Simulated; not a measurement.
# Nb2S2C, a composed functional: a self-consistent calculation at fixed positions

Program: an electronic-structure code (development build), plane waves with its own PAW datasets. The cell is strained, with displaced atoms. It was generated, and needn't be a real material.

## Input

Lengths are in Å, energies in eV and positions fractional. Keys for the starting density, mixing and convergence are left out.

```yaml
crystal:
  lattice:
    - [3.185613, -0.078962, 0.001945]
    - [-1.66119, 2.861734, 0.037976]
    - [0.005085, 0.117585, 8.792451]
  atoms:
    - { symbol: Nb, position: [0.351878, 0.673008, 0.144646], spin: 1.0 }
    - { symbol: Nb, position: [0.680388, 0.333661, 0.858701], spin: 1.0 }
    - { symbol: S, position: [0.341353, 0.666036, 0.671121] }
    - { symbol: S, position: [0.677815, 0.329334, 0.330944] }
    - { symbol: C, position: [0.020984, 0.011536, 0.993197] }
kpoints:
  mp_grid: { grid: [4, 4, 1], shift: [0, 0, 0] }
magnetization:
  spin_polarized: true
scf:
  occupations: { method: fermi_dirac }
hamiltonian:
  pseudopotentials: { kind: paw }
  xc:
    exchange: pbe
    correlation: pbe
    exx: { coeff: 0.322, omega: 0.206 }
basis:
  ecutwfc: 420
```

## Result

The hybrid ran on the mesh above. Its free energy and density were then corrected to a 7×6×2 mesh, by adding the change that a PBE run showed between the two meshes.

- Free energy: -11170.9063 eV per cell, -2234.1813 eV per atom (its zero depends on the PAW datasets)
- Valence electrons: 42
- k-points at the start of the run: 10
- Spin: collinear, with every site's spin moment under 0.01 μB

Electrons near each atom are the smooth valence density's integral over a sphere (radii in Å: Nb 1.40, S 1.32, C 1.06). The spheres may overlap, only waves up to 11 Å⁻¹ are summed, and the values aren't ionic charges.

| Atom | Electrons |
|---|---|
| Nb 1 | 11.48 |
| Nb 2 | 11.59 |
| S 3 | 5.45 |
| S 4 | 5.46 |
| C 5 | 3.99 |

Long-wave Fourier components of the smooth valence density, as its integral over the cell times exp(-iG·r), in electrons:

| h k l | d, Å | Re | Im |
|---|---|---|---|
| 0 0 1 | 8.790 | 13.2 | 0.04 |
| 0 0 2 | 4.395 | -5.38 | 0.42 |
| 0 0 3 | 2.930 | -4.38 | 0.58 |
| 1 -1 0 | 2.832 | -6.51 | 0.55 |
| 0 1 0 | 2.819 | -6.12 | -0.07 |
| 1 0 0 | 2.715 | -6.09 | 0.47 |
| 0 1 1 | 2.706 | 4.37 | -0.24 |
| 1 -1 -1 | 2.704 | -5.27 | 0.30 |
| 1 -1 1 | 2.686 | 4.17 | -0.25 |
| 0 1 -1 | 2.663 | -5.21 | -0.04 |
| 1 0 1 | 2.605 | -5.14 | 0.81 |
| 1 0 -1 | 2.583 | 3.77 | -0.59 |
| 0 1 2 | 2.403 | 14.6 | -0.38 |
| 1 -1 -2 | 2.393 | -6.83 | 0.25 |

This state isn't known to be the ground state.
